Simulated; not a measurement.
# TlZn4P3, r2SCAN: a self-consistent calculation at fixed positions

Program: an electronic-structure code (development build), plane waves with its own PAW datasets. The cell is a known structure type with other elements put in, then strained and with its atoms displaced. It was generated, and needn't be a real material.

## Input

Lengths are in Å, energies in eV and positions fractional. Keys for the starting density, mixing and convergence are left out.

```yaml
crystal:
  lattice:
    - [3.879349, 0.069349, -0.050519]
    - [0.069349, 4.060577, -0.122641]
    - [-0.12531, -0.304209, 10.010107]
  atoms:
    - { symbol: Tl, position: [0.988219, 0.003817, 0.496228] }
    - { symbol: Zn, position: [0.002448, 0.499784, 0.159621] }
    - { symbol: Zn, position: [0.50812, 0.996008, 0.158426] }
    - { symbol: Zn, position: [0.015766, 0.506182, 0.839267] }
    - { symbol: Zn, position: [0.494563, 0.00319, 0.844154] }
    - { symbol: P, position: [0.505666, 0.496722, 0.289791] }
    - { symbol: P, position: [0.530292, 0.495058, 0.711747] }
    - { symbol: P, position: [0.006019, 0.009285, 0.999747] }
kpoints:
  mp_grid: { grid: [5, 5, 2], shift: [0.5, 0.5, 0.0] }
magnetization:
  spin_polarized: false
scf:
  occupations: { method: methfessel_paxton, width: 0.1412 }
  lower_state_search: "off"
hamiltonian:
  pseudopotentials: { kind: paw }
  xc: r2scan
basis:
  ecutwfc: 500
```

## Result

- Free energy: -27040.0914 eV per cell, -3380.0114 eV per atom (its zero depends on the PAW datasets)
- Energy extrapolated to zero smearing: -27040.0910 eV per cell
- Valence electrons: 76
- k-points at the start of the run: 26
- Spin: not polarised

Electrons near each atom are the smooth valence density's integral over a sphere (radii in Å: Tl 1.40, Zn 1.40, P 1.39). The spheres may overlap, only waves up to 11 Å⁻¹ are summed, and the values aren't ionic charges.

| Atom | Electrons |
|---|---|
| Tl 1 | 11.12 |
| Zn 2 | 11.46 |
| Zn 3 | 11.41 |
| Zn 4 | 11.49 |
| Zn 5 | 11.41 |
| P 6 | 4.62 |
| P 7 | 4.63 |
| P 8 | 4.75 |

Long-wave Fourier components of the smooth valence density, as its integral over the cell times exp(-iG·r), in electrons:

| h k l | d, Å | Re | Im |
|---|---|---|---|
| 0 0 1 | 9.994 | 15.2 | -0.32 |
| 0 0 2 | 4.997 | -9.70 | 0.61 |
| 0 1 0 | 4.053 | 5.83 | -0.13 |
| 1 0 0 | 3.877 | 5.73 | 0.24 |
| 0 1 -1 | 3.837 | -4.23 | 0.60 |
| 0 1 1 | 3.680 | -4.07 | -0.03 |
| 1 0 -1 | 3.644 | -5.68 | -1.23 |
| 1 0 1 | 3.586 | -3.78 | -1.39 |
| 0 0 3 | 3.331 | -37.6 | -0.34 |
| 0 1 -2 | 3.244 | 14.0 | -0.86 |
| 1 0 -2 | 3.099 | 10.5 | 0.32 |
| 0 1 2 | 3.059 | 12.9 | 0.12 |
| 1 0 2 | 3.028 | 12.8 | 0.50 |
| 1 1 0 | 2.850 | -21.3 | 1.21 |

This state isn't known to be the ground state.
